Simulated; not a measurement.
# InSiTe3, r2SCAN with spin-orbit coupling: a self-consistent calculation at fixed positions

Program: an electronic-structure code (development build), plane waves with its own PAW datasets. The cell is strained, with displaced atoms. It was generated, and needn't be a real material.

## Input

Lengths are in Å, energies in eV and positions fractional. Keys for the starting density, mixing and convergence are left out.

```yaml
crystal:
  lattice:
    - [3.766298, 6.425482, -0.081375]
    - [-3.529061, 6.288513, -0.081413]
    - [3.8e-05, -0.094773, 7.231196]
  atoms:
    - { symbol: In, position: [0.326779, 0.340691, 0.500717] }
    - { symbol: Si, position: [0.976834, 0.020074, 0.322527] }
    - { symbol: Te, position: [0.988636, 0.661129, 0.265267] }
    - { symbol: Te, position: [0.335819, 0.983829, 0.213716] }
    - { symbol: Te, position: [0.652121, 0.360956, 0.259943] }
kpoints:
  mp_grid: { grid: [3, 3, 3], shift: [0.5, 0.0, 0.0] }
magnetization:
  noncollinear: true
  spin_orbit: true
scf:
  occupations: { method: fermi_dirac }
hamiltonian:
  pseudopotentials: { kind: paw_fr }
  xc: r2scan
basis:
  ecutwfc: 500
```

## Result

- Free energy: -27189.8816 eV per cell, -5437.9763 eV per atom (its zero depends on the PAW datasets)
- Energy extrapolated to zero smearing: -27189.8154 eV per cell
- Valence electrons: 65
- k-points at the start of the run: 14
- Spin: spinor wavefunctions, with every site's spin moment under 0.01 μB

Electrons near each atom are the smooth valence density's integral over a sphere (radii in Å: In 1.40, Si 1.40, Te 1.40). The spheres may overlap, only waves up to 11 Å⁻¹ are summed, and the values aren't ionic charges.

| Atom | Electrons |
|---|---|
| In 1 | 11.27 |
| Si 2 | 3.05 |
| Te 3 | 14.04 |
| Te 4 | 13.97 |
| Te 5 | 14.06 |

Long-wave Fourier components of the smooth valence density, as the integral over the cell of the density times exp(-iG·r), in electrons:

| h k l | d, Å | Re | Im |
|---|---|---|---|
| 0 0 1 | 7.229 | -11.9 | -45.4 |
| 1 0 0 | 6.429 | -3.62 | -9.06 |
| 1 1 0 | 6.352 | -2.91 | 7.22 |
| 0 1 0 | 6.224 | -5.60 | -7.14 |
| 1 1 -1 | 4.834 | 4.82 | -10.2 |
| 1 0 -1 | 4.834 | 0.60 | 6.61 |
| 1 0 1 | 4.774 | 2.52 | 4.51 |
| 0 1 -1 | 4.748 | 6.42 | 7.95 |
| 1 1 1 | 4.712 | 0.80 | -14.2 |
| 0 1 1 | 4.686 | 10.4 | 8.80 |
| 2 1 0 | 3.723 | -8.48 | 27.7 |
| 1 -1 0 | 3.646 | -4.23 | -27.8 |
| 0 0 2 | 3.615 | -23.3 | -0.08 |
| 1 2 0 | 3.604 | -5.03 | -28.5 |

This state isn't known to be the ground state.
